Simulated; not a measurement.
# F2As4Ni2, PBEsol: a self-consistent calculation at fixed positions

Program: an electronic-structure code (development build), plane waves with its own PAW datasets. The cell is a known structure type with other elements put in, then strained and with its atoms displaced. It was generated, and needn't be a real material.

## Input

Lengths are in Å, energies in eV and positions fractional. Keys for the starting density, mixing and convergence are left out.

```yaml
crystal:
  lattice:
    - [3.640127, -0.035814, -0.017051]
    - [-0.035814, 3.680057, 0.018152]
    - [-0.043278, 0.046071, 9.199476]
  atoms:
    - { symbol: F, position: [0.351812, 0.291788, 0.228649] }
    - { symbol: F, position: [0.732065, 0.738131, 0.754365] }
    - { symbol: As, position: [0.743312, 0.216967, 0.010995] }
    - { symbol: As, position: [0.282454, 0.806048, 0.988424] }
    - { symbol: As, position: [0.72006, 0.756538, 0.36365] }
    - { symbol: As, position: [0.247091, 0.241231, 0.681223] }
    - { symbol: Ni, position: [0.806763, 0.223566, 0.454551] }
    - { symbol: Ni, position: [0.248117, 0.726478, 0.507768] }
kpoints:
  mp_grid: { grid: [5, 5, 2], shift: [0.5, 0.0, 0.0] }
magnetization:
  spin_polarized: false
scf:
  occupations: { method: fermi_dirac }
  lower_state_search: "off"
hamiltonian:
  pseudopotentials: { kind: paw }
  xc: pbesol
basis:
  ecutwfc: 420
```

## Result

- Free energy: -32457.9332 eV per cell, -4057.2417 eV per atom (its zero depends on the PAW datasets)
- Energy extrapolated to zero smearing: -32457.8629 eV per cell
- Valence electrons: 110
- k-points at the start of the run: 26
- Spin: not polarised

Electrons near each atom are the smooth valence density's integral over a sphere (radii in Å: F 0.96, As 1.40, Ni 1.38). The spheres may overlap, only waves up to 11 Å⁻¹ are summed, and the values aren't ionic charges.

| Atom | Electrons |
|---|---|
| F 1 | 6.59 |
| F 2 | 6.57 |
| As 3 | 14.00 |
| As 4 | 14.04 |
| As 5 | 14.88 |
| As 6 | 13.70 |
| Ni 7 | 18.37 |
| Ni 8 | 18.01 |

Long-wave Fourier components of the smooth valence density, as its integral over the cell times exp(-iG·r), in electrons:

| h k l | d, Å | Re | Im |
|---|---|---|---|
| 0 0 1 | 9.199 | -19.8 | -1.80 |
| 0 0 2 | 4.599 | 31.2 | 8.65 |
| 0 1 0 | 3.679 | 5.55 | -0.13 |
| 1 0 0 | 3.639 | -3.47 | 0.26 |
| 0 1 1 | 3.428 | 5.33 | -3.60 |
| 0 1 -1 | 3.405 | 4.66 | -4.77 |
| 1 0 -1 | 3.395 | -20.2 | -4.20 |
| 1 0 1 | 3.374 | 6.46 | 1.61 |
| 0 0 3 | 3.066 | 12.9 | -16.9 |
| 0 1 2 | 2.887 | -6.30 | 8.18 |
| 1 0 -2 | 2.867 | 29.0 | 0.11 |
| 0 1 -2 | 2.860 | 19.3 | 4.23 |
| 1 0 2 | 2.841 | -17.9 | 2.37 |
| 1 -1 0 | 2.613 | -13.7 | 8.25 |

This state isn't known to be the ground state.
